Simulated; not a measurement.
# LaBi2O4I, Hartree-Fock: a self-consistent calculation at fixed positions

Program: an electronic-structure code (development build), plane waves with its own PAW datasets. The cell matches entry 1526533 of the Crystallography Open Database, at 0.986 times its volume per atom.

## Input

Lengths are in Å, energies in eV and positions fractional. Keys for the starting density, mixing and convergence are left out.

```yaml
crystal:
  lattice:
    - [3.982788, 0.0, 0.0]
    - [0.0, 3.982788, 0.0]
    - [0.0, 0.0, 9.612046]
  atoms:
    - { symbol: La, position: [0.0, 0.0, 0.0] }
    - { symbol: Bi, position: [0.5, 0.5, 0.7344] }
    - { symbol: Bi, position: [0.5, 0.5, 0.2656] }
    - { symbol: O, position: [0.5, 0.0, 0.847] }
    - { symbol: O, position: [0.0, 0.5, 0.847] }
    - { symbol: O, position: [0.5, 0.0, 0.153] }
    - { symbol: O, position: [0.0, 0.5, 0.153] }
    - { symbol: I, position: [0.0, 0.0, 0.5] }
kpoints:
  mp_grid: { grid: [3, 3, 1], shift: [0, 0, 0] }
magnetization:
  spin_polarized: false
scf:
  occupations: { method: fermi_dirac }
hamiltonian:
  pseudopotentials: { kind: paw }
  xc: hf
basis:
  ecutwfc: 420
```

## Result

The hybrid ran on the mesh above. Its free energy and density were then corrected to a 5×5×2 mesh, by adding the change that a PBE run showed between the two meshes.

- Free energy: -40392.5296 eV per cell, -5049.0662 eV per atom (its zero depends on the PAW datasets)
- Valence electrons: 82
- k-points at the start of the run: 3
- Spin: not polarised

Electrons near each atom are the smooth valence density's integral over a sphere (radii in Å: La 1.40, Bi 1.40, O 0.95, I 1.40). The spheres may overlap, only waves up to 11 Å⁻¹ are summed, and the values aren't ionic charges.

| Atom | Electrons |
|---|---|
| La 1 | 8.08 |
| Bi 2 | 12.50 |
| Bi 3 | 12.50 |
| O 4 | 5.84 |
| O 5 | 5.84 |
| O 6 | 5.84 |
| O 7 | 5.84 |
| I 8 | 15.20 |

Long-wave Fourier components of the smooth valence density, as its integral over the cell times exp(-iG·r), in electrons:

| h k l | d, Å | Re | Im |
|---|---|---|---|
| 0 0 1 | 9.612 | 4.46 | 0.00 |
| 0 0 2 | 4.806 | -8.70 | 0.00 |
| 0 1 0 | 3.983 | -1.29 | 0.00 |
| 1 0 0 | 3.983 | -1.29 | 0.00 |
| 0 1 1 | 3.679 | -4.46 | 0.00 |
| 0 1 -1 | 3.679 | -4.46 | 0.00 |
| 1 0 1 | 3.679 | -4.46 | 0.00 |
| 1 0 -1 | 3.679 | -4.46 | 0.00 |
| 0 0 3 | 3.204 | -20.0 | 0.00 |
| 0 1 2 | 3.067 | 30.1 | 0.00 |
| 0 1 -2 | 3.067 | 30.1 | 0.00 |
| 1 0 2 | 3.067 | 30.1 | 0.00 |
| 1 0 -2 | 3.067 | 30.1 | 0.00 |
| 1 1 0 | 2.816 | 9.85 | 0.00 |

This state isn't known to be the ground state.
